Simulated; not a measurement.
# TlBr, HSE06 with spin-orbit coupling: a self-consistent calculation at fixed positions

Program: an electronic-structure code (development build), plane waves with its own PAW datasets. The cell is a known structure type with other elements put in, at an estimated volume. It was generated, and needn't be a real material.

## Input

Lengths are in Å, energies in eV and positions fractional. Keys for the starting density, mixing and convergence are left out.

```yaml
crystal:
  lattice:
    - [4.080992, 0.0, 0.0]
    - [0.0, 4.080992, 0.0]
    - [0.0, 0.0, 4.080992]
  atoms:
    - { symbol: Tl, position: [0.0, 0.0, 0.0] }
    - { symbol: Br, position: [0.5, 0.5, 0.5] }
kpoints:
  mp_grid: { grid: [3, 3, 3], shift: [0, 0, 0] }
magnetization:
  noncollinear: true
  spin_orbit: true
scf:
  occupations: { method: fermi_dirac }
hamiltonian:
  pseudopotentials: { kind: paw_fr }
  xc: hse06
basis:
  ecutwfc: 420
```

## Result

The hybrid ran on the mesh above. Its free energy and density were then corrected to a 5×5×5 mesh, by adding the change that a PBE run showed between the two meshes.

- Free energy: -14242.7105 eV per cell, -7121.3553 eV per atom (its zero depends on the PAW datasets)
- Valence electrons: 20
- k-points at the start of the run: 4
- Spin: spinor wavefunctions, with every site's spin moment under 0.01 μB

Electrons near each atom are the smooth valence density's integral over a sphere (radii in Å: Tl 1.40, Br 1.40). The spheres may overlap, only waves up to 11 Å⁻¹ are summed, and the values aren't ionic charges.

| Atom | Electrons |
|---|---|
| Tl 1 | 11.09 |
| Br 2 | 6.04 |

Long-wave Fourier components of the smooth valence density, as its integral over the cell times exp(-iG·r), in electrons:

| h k l | d, Å | Re | Im |
|---|---|---|---|
| 0 0 1 | 4.081 | 4.46 | 0.00 |
| 0 1 0 | 4.081 | 4.46 | 0.00 |
| 1 0 0 | 4.081 | 4.46 | 0.00 |
| 0 1 1 | 2.886 | 9.30 | 0.00 |
| 0 1 -1 | 2.886 | 9.30 | 0.00 |
| 1 0 1 | 2.886 | 9.30 | 0.00 |
| 1 0 -1 | 2.886 | 9.30 | 0.00 |
| 1 1 0 | 2.886 | 9.30 | 0.00 |
| 1 -1 0 | 2.886 | 9.30 | 0.00 |
| 1 1 1 | 2.356 | 3.65 | 0.00 |
| 1 1 -1 | 2.356 | 3.65 | 0.00 |
| 1 -1 1 | 2.356 | 3.65 | 0.00 |
| 1 -1 -1 | 2.356 | 3.65 | 0.00 |
| 0 0 2 | 2.041 | 4.81 | 0.00 |

This state isn't known to be the ground state.
